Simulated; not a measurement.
# N6Th3Li6, PBE: a self-consistent calculation at fixed positions

Program: an electronic-structure code (development build), plane waves with its own PAW datasets. The cell is strained, with displaced atoms. It was generated, and needn't be a real material.

## Input

Lengths are in Å, energies in eV and positions fractional. Keys for the starting density, mixing and convergence are left out.

```yaml
crystal:
  lattice:
    - [3.339531, 5.689571, -0.029288]
    - [-3.155548, 5.583348, 0.007566]
    - [-0.031952, -0.010873, 5.612819]
  atoms:
    - { symbol: "N", position: [0.350161, 0.67851, 0.272555] }
    - { symbol: "N", position: [0.981704, 0.354565, 0.259439] }
    - { symbol: "N", position: [0.677986, 0.009036, 0.301117] }
    - { symbol: "N", position: [0.664495, 0.330368, 0.739824] }
    - { symbol: "N", position: [0.013551, 0.662526, 0.737865] }
    - { symbol: "N", position: [0.312073, 0.017956, 0.730731] }
    - { symbol: Th, position: [0.01554, 0.991272, 0.009315] }
    - { symbol: Th, position: [0.351971, 0.319583, 0.015121] }
    - { symbol: Th, position: [0.657166, 0.667302, 0.981342] }
    - { symbol: Li, position: [0.35588, 0.684609, 0.631646] }
    - { symbol: Li, position: [0.983348, 0.358499, 0.613574] }
    - { symbol: Li, position: [0.666177, 0.97805, 0.624118] }
    - { symbol: Li, position: [0.639949, 0.322313, 0.373097] }
    - { symbol: Li, position: [0.030853, 0.658812, 0.380739] }
    - { symbol: Li, position: [0.314833, 0.015393, 0.379859] }
kpoints:
  mp_grid: { grid: [3, 3, 3], shift: [0.0, 0.5, 0.5] }
magnetization:
  spin_polarized: false
scf:
  occupations: { method: fermi_dirac }
  lower_state_search: "off"
hamiltonian:
  pseudopotentials: { kind: paw }
  xc: pbe
basis:
  ecutwfc: 420
```

## Result

- Free energy: -43244.8009 eV per cell, -2882.9867 eV per atom (its zero depends on the PAW datasets)
- Energy extrapolated to zero smearing: -43244.8006 eV per cell
- Valence electrons: 84
- k-points at the start of the run: 14
- Spin: not polarised

Electrons near each atom are the smooth valence density's integral over a sphere (radii in Å: N 1.02, Th 1.40, Li 1.40). The spheres may overlap, only waves up to 11 Å⁻¹ are summed, and the values aren't ionic charges.

| Atom | Electrons |
|---|---|
| N 1 | 4.74 |
| N 2 | 4.70 |
| N 3 | 4.71 |
| N 4 | 4.71 |
| N 5 | 4.69 |
| N 6 | 4.74 |
| Th 7 | 8.54 |
| Th 8 | 8.54 |
| Th 9 | 8.56 |
| Li 10 | 3.35 |
| Li 11 | 3.25 |
| Li 12 | 3.49 |
| Li 13 | 3.47 |
| Li 14 | 3.21 |
| Li 15 | 3.32 |

Long-wave Fourier components of the smooth valence density, as its integral over the cell times exp(-iG·r), in electrons:

| h k l | d, Å | Re | Im |
|---|---|---|---|
| 1 0 0 | 5.707 | -1.37 | -0.65 |
| 1 1 0 | 5.634 | 1.15 | -0.76 |
| 0 0 1 | 5.612 | 10.5 | -0.06 |
| 0 1 0 | 5.548 | 0.32 | 0.05 |
| 1 0 -1 | 4.025 | 0.25 | -0.55 |
| 1 1 -1 | 3.983 | -0.09 | -0.12 |
| 1 0 1 | 3.978 | -0.47 | -0.77 |
| 1 1 1 | 3.969 | 2.02 | -1.92 |
| 0 1 1 | 3.961 | -1.85 | -0.45 |
| 0 1 -1 | 3.930 | 0.60 | -0.07 |
| 2 1 0 | 3.298 | -5.56 | -0.15 |
| 1 -1 0 | 3.246 | -4.08 | -2.06 |
| 1 2 0 | 3.206 | -1.31 | 1.68 |
| 2 1 -1 | 2.855 | 26.4 | -0.57 |

This state isn't known to be the ground state.
